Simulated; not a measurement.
# Bi2O4Br2Sr2, a composed functional: a self-consistent calculation at fixed positions

Program: an electronic-structure code (development build), plane waves with its own PAW datasets. The cell is strained, with displaced atoms. It was generated, and needn't be a real material.

## Input

Lengths are in Å, energies in eV and positions fractional. Keys for the starting density, mixing and convergence are left out.

```yaml
crystal:
  lattice:
    - [5.682197, 0.00154, -0.001264]
    - [2.839386, -6.317105, 0.001127]
    - [0.001238, 0.001549, -5.565126]
  atoms:
    - { symbol: Bi, position: [0.096562, 0.830269, 0.748329] }
    - { symbol: Bi, position: [0.913887, 0.133893, 0.254014] }
    - { symbol: O, position: [0.247891, 0.003461, 0.989648] }
    - { symbol: O, position: [0.790765, 0.982301, 0.458343] }
    - { symbol: O, position: [0.762335, 0.026484, 0.010185] }
    - { symbol: O, position: [0.285724, 0.996381, 0.473619] }
    - { symbol: Br, position: [0.752912, 0.515702, 0.769101] }
    - { symbol: Br, position: [0.269426, 0.488888, 0.247999] }
    - { symbol: Sr, position: [0.40308, 0.179774, 0.762913] }
    - { symbol: Sr, position: [0.592846, 0.786583, 0.233804] }
kpoints:
  mp_grid: { grid: [4, 3, 3], shift: [0.5, 0.0, 0.5] }
magnetization:
  spin_polarized: false
scf:
  occupations: { method: fermi_dirac }
  lower_state_search: "off"
hamiltonian:
  pseudopotentials: { kind: paw }
  xc: { exchange: { rpw86: 0.26, b88: 0.74 }, correlation: pbesol }
basis:
  ecutwfc: 420
```

## Result

- Free energy: -39984.8434 eV per cell, -3998.4843 eV per atom (its zero depends on the PAW datasets)
- Energy extrapolated to zero smearing: -39984.8434 eV per cell
- Valence electrons: 88
- k-points at the start of the run: 18
- Spin: not polarised

Electrons near each atom are the smooth valence density's integral over a sphere (radii in Å: Bi 1.40, O 0.95, Br 1.40, Sr 1.40). The spheres may overlap, only waves up to 11 Å⁻¹ are summed, and the values aren't ionic charges.

| Atom | Electrons |
|---|---|
| Bi 1 | 12.68 |
| Bi 2 | 13.44 |
| O 3 | 5.75 |
| O 4 | 5.83 |
| O 5 | 5.82 |
| O 6 | 5.70 |
| Br 7 | 6.11 |
| Br 8 | 6.11 |
| Sr 9 | 8.26 |
| Sr 10 | 8.23 |

Long-wave Fourier components of the smooth valence density, as the integral over the cell of the density times exp(-iG·r), in electrons:

| h k l | d, Å | Re | Im |
|---|---|---|---|
| 0 1 0 | 6.318 | 30.9 | 1.96 |
| 0 0 1 | 5.565 | 1.91 | -2.51 |
| 1 0 0 | 5.183 | 7.39 | -0.82 |
| 1 1 0 | 5.181 | 10.3 | 0.06 |
| 0 1 -1 | 4.177 | 5.14 | 1.38 |
| 0 1 1 | 4.175 | -5.72 | -4.12 |
| 1 0 1 | 3.794 | 9.21 | 0.67 |
| 1 1 1 | 3.792 | -4.68 | -2.89 |
| 1 1 -1 | 3.792 | 5.21 | 1.56 |
| 1 0 -1 | 3.792 | -10.9 | 0.53 |
| 1 -1 0 | 3.385 | 4.52 | -0.59 |
| 1 2 0 | 3.383 | 8.76 | 0.98 |
| 0 2 0 | 3.159 | 11.5 | -3.58 |
| 1 -1 1 | 2.893 | 29.5 | -3.55 |

This state isn't known to be the ground state.
